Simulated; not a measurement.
# S, PBE: a self-consistent calculation at fixed positions

Program: an electronic-structure code (development build), plane waves with its own PAW datasets. The system is an isolated atom, molecule or cluster in a periodic box.

## Input

Lengths are in Å, energies in eV and positions fractional. Keys for the starting density, mixing and convergence are left out.

```yaml
crystal:
  lattice:
    - [6.50758, 0.0, 0.0]
    - [0.0, 8.919494, 0.0]
    - [0.0, 0.0, 6.695856]
  atoms:
    - { symbol: S, position: [0.265592, 0.408585, 0.642589] }
kpoints:
  mp_grid: { grid: [1, 1, 1], shift: [0.0, 0.0, 0.0] }
magnetization:
  spin_polarized: false
scf:
  occupations: { method: fermi_dirac }
  lower_state_search: "off"
hamiltonian:
  pseudopotentials: { kind: paw }
  xc: pbe
basis:
  ecutwfc: 420
```

## Result

- Free energy: -898.3221 eV per cell, -898.3221 eV per atom (its zero depends on the PAW datasets)
- Energy extrapolated to zero smearing: -898.1311 eV per cell
- Valence electrons: 6
- k-points at the start of the run: 1
- Spin: not polarised

Electrons near each atom are the smooth valence density's integral over a sphere (radii in Å: S 1.32). The spheres may overlap, only waves up to 11 Å⁻¹ are summed, and the values aren't ionic charges.

| Atom | Electrons |
|---|---|
| S 1 | 4.70 |

Long-wave Fourier components of the smooth valence density, as its integral over the cell times exp(-iG·r), in electrons:

| h k l | d, Å | Re | Im |
|---|---|---|---|
| 0 1 0 | 8.919 | -4.54 | -2.94 |
| 0 0 1 | 6.696 | -3.12 | 3.90 |
| 1 0 0 | 6.508 | -0.48 | -4.92 |
| 0 1 1 | 5.355 | 4.28 | -1.43 |
| 0 1 -1 | 5.355 | 0.45 | 4.49 |
| 1 1 0 | 5.257 | -2.05 | 3.97 |
| 1 -1 0 | 5.257 | 2.78 | 3.49 |
| 1 0 1 | 4.667 | 3.47 | 2.26 |
| 1 0 -1 | 4.667 | -2.96 | 2.89 |
| 0 2 0 | 4.460 | 1.63 | 3.63 |
| 1 1 1 | 4.135 | -1.52 | -3.42 |
| 1 1 -1 | 4.135 | 3.67 | -0.74 |
| 1 -1 1 | 4.135 | -3.74 | -0.01 |
| 1 -1 -1 | 4.135 | 0.83 | -3.65 |

This state isn't known to be the ground state.
